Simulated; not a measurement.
# H2Y2C, a composed functional: a self-consistent calculation at fixed positions

Program: an electronic-structure code (development build), plane waves with its own PAW datasets. The cell matches entry 1531885 of the Crystallography Open Database, at 1.002 times its volume per atom.

## Input

Lengths are in Å, energies in eV and positions fractional. Keys for the starting density, mixing and convergence are left out.

```yaml
crystal:
  lattice:
    - [1.828983, 3.16789, 0.0]
    - [-1.828983, 3.16789, 0.0]
    - [0.0, 0.0, 6.001183]
  atoms:
    - { symbol: H, position: [0.3333, 0.3334, 0.607] }
    - { symbol: H, position: [0.6667, 0.6666, 0.393] }
    - { symbol: "Y", position: [0.3333, 0.3334, 0.2265] }
    - { symbol: "Y", position: [0.6667, 0.6666, 0.7735] }
    - { symbol: C, position: [0.0, 0.0, 0.0] }
kpoints:
  mp_grid: { grid: [4, 4, 2], shift: [0, 0, 0] }
magnetization:
  spin_polarized: false
scf:
  occupations: { method: fermi_dirac }
hamiltonian:
  pseudopotentials: { kind: paw }
  xc:
    exchange: pbe
    correlation: pbe
    exx: { coeff: 0.24, omega: 0.11 }
basis:
  ecutwfc: 420
```

## Result

The hybrid ran on the mesh above. Its free energy and density were then corrected to a 6×6×3 mesh, by adding the change that a PBE run showed between the two meshes.

- Free energy: -7987.8973 eV per cell, -1597.5795 eV per atom (its zero depends on the PAW datasets)
- Valence electrons: 28
- k-points at the start of the run: 14
- Spin: not polarised

Electrons near each atom are the smooth valence density's integral over a sphere (radii in Å: H 0.66, Y 1.40, C 1.06). The spheres may overlap, only waves up to 11 Å⁻¹ are summed, and the values aren't ionic charges.

| Atom | Electrons |
|---|---|
| H 1 | 0.69 |
| H 2 | 0.69 |
| Y 3 | 8.90 |
| Y 4 | 8.90 |
| C 5 | 3.69 |

Long-wave Fourier components of the smooth valence density, as its integral over the cell times exp(-iG·r), in electrons:

| h k l | d, Å | Re | Im |
|---|---|---|---|
| 0 0 1 | 6.001 | 4.92 | 0.00 |
| 0 1 0 | 3.168 | -3.77 | 0.00 |
| 1 0 0 | 3.168 | -3.76 | 0.00 |
| 1 1 0 | 3.168 | -3.76 | 0.00 |
| 0 0 2 | 3.001 | -7.20 | 0.00 |
| 0 1 1 | 2.801 | -5.31 | 0.00 |
| 0 1 -1 | 2.801 | 9.71 | 0.00 |
| 1 0 1 | 2.801 | -5.31 | 0.00 |
| 1 0 -1 | 2.801 | 9.71 | 0.00 |
| 1 1 1 | 2.801 | 9.71 | 0.00 |
| 1 1 -1 | 2.801 | -5.31 | 0.00 |
| 0 1 2 | 2.179 | 1.87 | 0.00 |
| 0 1 -2 | 2.179 | 7.07 | 0.00 |
| 1 0 2 | 2.179 | 1.87 | 0.00 |

This state isn't known to be the ground state.
